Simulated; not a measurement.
# F6CdPt, a composed functional: a self-consistent calculation at fixed positions

Program: an electronic-structure code (development build), plane waves with its own PAW datasets. The cell is strained, with displaced atoms. It was generated, and needn't be a real material.

## Input

Lengths are in Å, energies in eV and positions fractional. Keys for the starting density, mixing and convergence are left out.

```yaml
crystal:
  lattice:
    - [5.121264, 0.140909, -0.144633]
    - [-2.438601, 4.423035, 0.072773]
    - [-2.657702, 1.427877, 4.962334]
  atoms:
    - { symbol: F, position: [0.280701, 0.099534, 0.743497] }
    - { symbol: F, position: [0.963258, 0.367063, 0.822556] }
    - { symbol: F, position: [0.623253, 0.762588, 0.789118] }
    - { symbol: F, position: [0.761105, 0.912992, 0.184929] }
    - { symbol: F, position: [0.104011, 0.651508, 0.212489] }
    - { symbol: F, position: [0.352461, 0.261454, 0.245384] }
    - { symbol: Cd, position: [0.523252, 0.510699, 0.507583] }
    - { symbol: Pt, position: [0.005825, 0.950522, 0.047655] }
kpoints:
  mp_grid: { grid: [4, 4, 4], shift: [0.0, 0.5, 0.5] }
magnetization:
  spin_polarized: false
scf:
  occupations: { method: methfessel_paxton, width: 0.0508 }
  lower_state_search: "off"
hamiltonian:
  pseudopotentials: { kind: paw }
  xc:
    exchange: { pbe: { weight: 1.0, kappa: 0.725, mu: 0.2507 } }
    correlation: lda
basis:
  ecutwfc: 420
```

## Result

- Free energy: -25900.2326 eV per cell, -3237.5291 eV per atom (its zero depends on the PAW datasets)
- Energy extrapolated to zero smearing: -25900.2326 eV per cell
- Valence electrons: 80
- k-points at the start of the run: 32
- Spin: not polarised

Electrons near each atom are the smooth valence density's integral over a sphere (radii in Å: F 0.96, Cd 1.40, Pt 1.40). The spheres may overlap, only waves up to 11 Å⁻¹ are summed, and the values aren't ionic charges.

| Atom | Electrons |
|---|---|
| F 1 | 6.67 |
| F 2 | 6.75 |
| F 3 | 6.72 |
| F 4 | 6.93 |
| F 5 | 7.27 |
| F 6 | 6.75 |
| Cd 7 | 18.71 |
| Pt 8 | 19.18 |

Long-wave Fourier components of the smooth valence density, as the integral over the cell of the density times exp(-iG·r), in electrons:

| h k l | d, Å | Re | Im |
|---|---|---|---|
| 0 0 1 | 4.884 | 5.29 | -3.25 |
| 0 1 0 | 4.288 | -0.56 | 4.99 |
| 1 0 0 | 4.285 | -0.35 | -1.16 |
| 1 -1 -1 | 4.218 | -1.18 | 5.25 |
| 1 0 -1 | 3.952 | 32.8 | 6.57 |
| 0 1 1 | 3.832 | 30.4 | 1.10 |
| 1 -1 0 | 3.656 | 30.6 | -2.93 |
| 1 -1 -2 | 2.869 | 20.8 | 5.71 |
| 0 1 -1 | 2.834 | 17.5 | 6.35 |
| 1 0 1 | 2.787 | 22.3 | -4.15 |
| 1 1 0 | 2.646 | 5.13 | 1.57 |
| 2 -1 -1 | 2.555 | 12.3 | 0.48 |
| 1 -2 -1 | 2.523 | 3.45 | -4.17 |
| 1 0 -2 | 2.520 | -3.17 | 9.37 |

This state isn't known to be the ground state.
